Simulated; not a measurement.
# K2H8Al2, r2SCAN: a self-consistent calculation at fixed positions

Program: an electronic-structure code (development build), plane waves with its own PAW datasets. The cell is a crystal's, with a point defect. It was generated, and needn't be a real material. It carries a charge of +1 e.

## Input

Lengths are in Å, energies in eV and positions fractional. Keys for the starting density, mixing and convergence are left out.

```yaml
crystal:
  lattice:
    - [0.012609, 5.454435, 0.01433]
    - [5.43339, 0.012609, 0.010133]
    - [2.711211, 2.716852, -6.302946]
  atoms:
    - { symbol: K, position: [0.370485, 0.116564, 0.739538] }
    - { symbol: K, position: [0.599078, 0.885106, 0.233188] }
    - { symbol: H, position: [0.881493, 0.806554, 0.931285] }
    - { symbol: H, position: [0.306819, 0.226226, 0.403915] }
    - { symbol: H, position: [0.653714, 0.230358, 0.945654] }
    - { symbol: H, position: [0.804311, 0.392973, 0.416508] }
    - { symbol: H, position: [0.11997, 0.190483, 0.084567] }
    - { symbol: H, position: [0.695319, 0.809479, 0.59942] }
    - { symbol: Al, position: [0.298278, 0.720488, 0.078558] }
    - { symbol: H, position: [0.208291, 0.608962, 0.587736] }
    - { symbol: Al, position: [0.83745, 0.638406, 0.754206] }
    - { symbol: H, position: [0.11715, 0.370703, 0.242771] }
kpoints:
  mp_grid: { grid: [4, 4, 3], shift: [0.5, 0.0, 0.0] }
magnetization:
  spin_polarized: false
scf:
  occupations: { method: cold, width: 0.0172 }
  lower_state_search: "off"
hamiltonian:
  pseudopotentials: { kind: paw }
  xc: r2scan
total_charge: 1
basis:
  ecutwfc: 500
```

## Result

- Free energy: -4286.2592 eV per cell, -357.1883 eV per atom (its zero depends on the PAW datasets)
- Energy extrapolated to zero smearing: -4286.2593 eV per cell
- Valence electrons: 31
- k-points at the start of the run: 24
- Spin: not polarised

Electrons near each atom are the smooth valence density's integral over a sphere (radii in Å: K 1.40, H 0.66, Al 1.40). The spheres may overlap, only waves up to 11 Å⁻¹ are summed, and the values aren't ionic charges.

| Atom | Electrons |
|---|---|
| K 1 | 7.90 |
| K 2 | 7.89 |
| H 3 | 0.60 |
| H 4 | 0.49 |
| H 5 | 0.58 |
| H 6 | 0.48 |
| H 7 | 0.49 |
| H 8 | 0.67 |
| Al 9 | 1.63 |
| H 10 | 0.58 |
| Al 11 | 1.80 |
| H 12 | 0.48 |

Long-wave Fourier components of the smooth valence density, as the integral over the cell of the density times exp(-iG·r), in electrons:

| h k l | d, Å | Re | Im |
|---|---|---|---|
| 0 0 1 | 6.315 | 1.48 | 0.50 |
| 1 0 0 | 5.017 | -8.75 | -0.89 |
| 0 1 0 | 4.998 | 8.39 | 0.98 |
| 1 0 1 | 4.998 | 5.71 | 1.31 |
| 0 1 1 | 4.984 | 7.46 | 1.00 |
| 1 1 1 | 3.858 | -0.33 | -0.23 |
| 1 -1 0 | 3.841 | -1.31 | -0.08 |
| 1 0 -1 | 3.341 | -5.00 | 0.38 |
| 0 1 -1 | 3.334 | -3.48 | 0.19 |
| 1 0 2 | 3.324 | 5.91 | 2.24 |
| 0 1 2 | 3.322 | -5.01 | -1.37 |
| 1 1 0 | 3.302 | -12.5 | -0.45 |
| 1 1 2 | 3.283 | 11.5 | 3.45 |
| 1 -1 -1 | 3.283 | -11.4 | -0.68 |

This state isn't known to be the ground state.
